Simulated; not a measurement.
# I2S4Ag6, r2SCAN: a self-consistent calculation at fixed positions

Program: an electronic-structure code (development build), plane waves with its own PAW datasets. The cell is a known structure type with other elements put in, then strained and with its atoms displaced. It was generated, and needn't be a real material.

## Input

Lengths are in Å, energies in eV and positions fractional. Keys for the starting density, mixing and convergence are left out.

```yaml
crystal:
  lattice:
    - [-0.01972, 4.219768, -0.100148]
    - [7.830288, -2.146759, 0.07954]
    - [3.362784, 0.175409, -8.033896]
  atoms:
    - { symbol: I, position: [0.145077, 0.263957, 0.973954] }
    - { symbol: I, position: [0.859076, 0.745929, 0.053952] }
    - { symbol: S, position: [0.211021, 0.382029, 0.330445] }
    - { symbol: S, position: [0.804313, 0.626331, 0.696898] }
    - { symbol: Ag, position: [0.569643, 0.187804, 0.375112] }
    - { symbol: Ag, position: [0.414594, 0.810165, 0.637939] }
    - { symbol: Ag, position: [0.665973, 0.392255, 0.564546] }
    - { symbol: Ag, position: [0.301454, 0.637046, 0.424399] }
    - { symbol: Ag, position: [0.065181, 0.110097, 0.604252] }
    - { symbol: Ag, position: [0.928149, 0.886336, 0.399928] }
    - { symbol: S, position: [0.523876, 0.034894, 0.765517] }
    - { symbol: S, position: [0.485386, 0.964868, 0.197984] }
kpoints:
  mp_grid: { grid: [5, 3, 3], shift: [0.0, 0.0, 0.5] }
magnetization:
  spin_polarized: false
scf:
  occupations: { method: gaussian, width: 0.019 }
  lower_state_search: "off"
hamiltonian:
  pseudopotentials: { kind: paw }
  xc: r2scan
basis:
  ecutwfc: 500
```

## Result

- Free energy: -64300.2834 eV per cell, -5358.3570 eV per atom (its zero depends on the PAW datasets)
- Energy extrapolated to zero smearing: -64300.2826 eV per cell
- Valence electrons: 172
- k-points at the start of the run: 23
- Spin: not polarised

Electrons near each atom are the smooth valence density's integral over a sphere (radii in Å: I 1.40, S 1.32, Ag 1.40). The spheres may overlap, only waves up to 11 Å⁻¹ are summed, and the values aren't ionic charges.

| Atom | Electrons |
|---|---|
| I 1 | 14.94 |
| I 2 | 14.94 |
| S 3 | 5.32 |
| S 4 | 5.25 |
| Ag 5 | 18.13 |
| Ag 6 | 18.24 |
| Ag 7 | 18.08 |
| Ag 8 | 18.15 |
| Ag 9 | 18.22 |
| Ag 10 | 18.09 |
| S 11 | 5.28 |
| S 12 | 5.09 |

Long-wave Fourier components of the smooth valence density, as its integral over the cell times exp(-iG·r), in electrons:

| h k l | d, Å | Re | Im |
|---|---|---|---|
| 0 0 1 | 8.040 | -56.6 | -1.74 |
| 0 1 0 | 7.223 | 15.7 | 2.93 |
| 0 1 1 | 6.829 | -0.86 | -0.53 |
| 0 1 -1 | 4.572 | -7.31 | -1.62 |
| 0 1 2 | 4.277 | -3.00 | -6.40 |
| 1 -1 0 | 4.077 | 10.6 | -2.18 |
| 0 0 2 | 4.020 | 34.9 | -3.18 |
| 1 0 0 | 4.018 | -1.31 | -2.10 |
| 0 2 1 | 3.900 | -13.4 | 5.36 |
| 1 0 1 | 3.835 | 22.9 | -1.16 |
| 1 -1 -1 | 3.731 | 20.0 | 3.70 |
| 0 2 0 | 3.612 | -31.5 | 1.12 |
| 1 -1 1 | 3.548 | 10.5 | 3.20 |
| 0 2 2 | 3.415 | -11.3 | 1.22 |

This state isn't known to be the ground state.
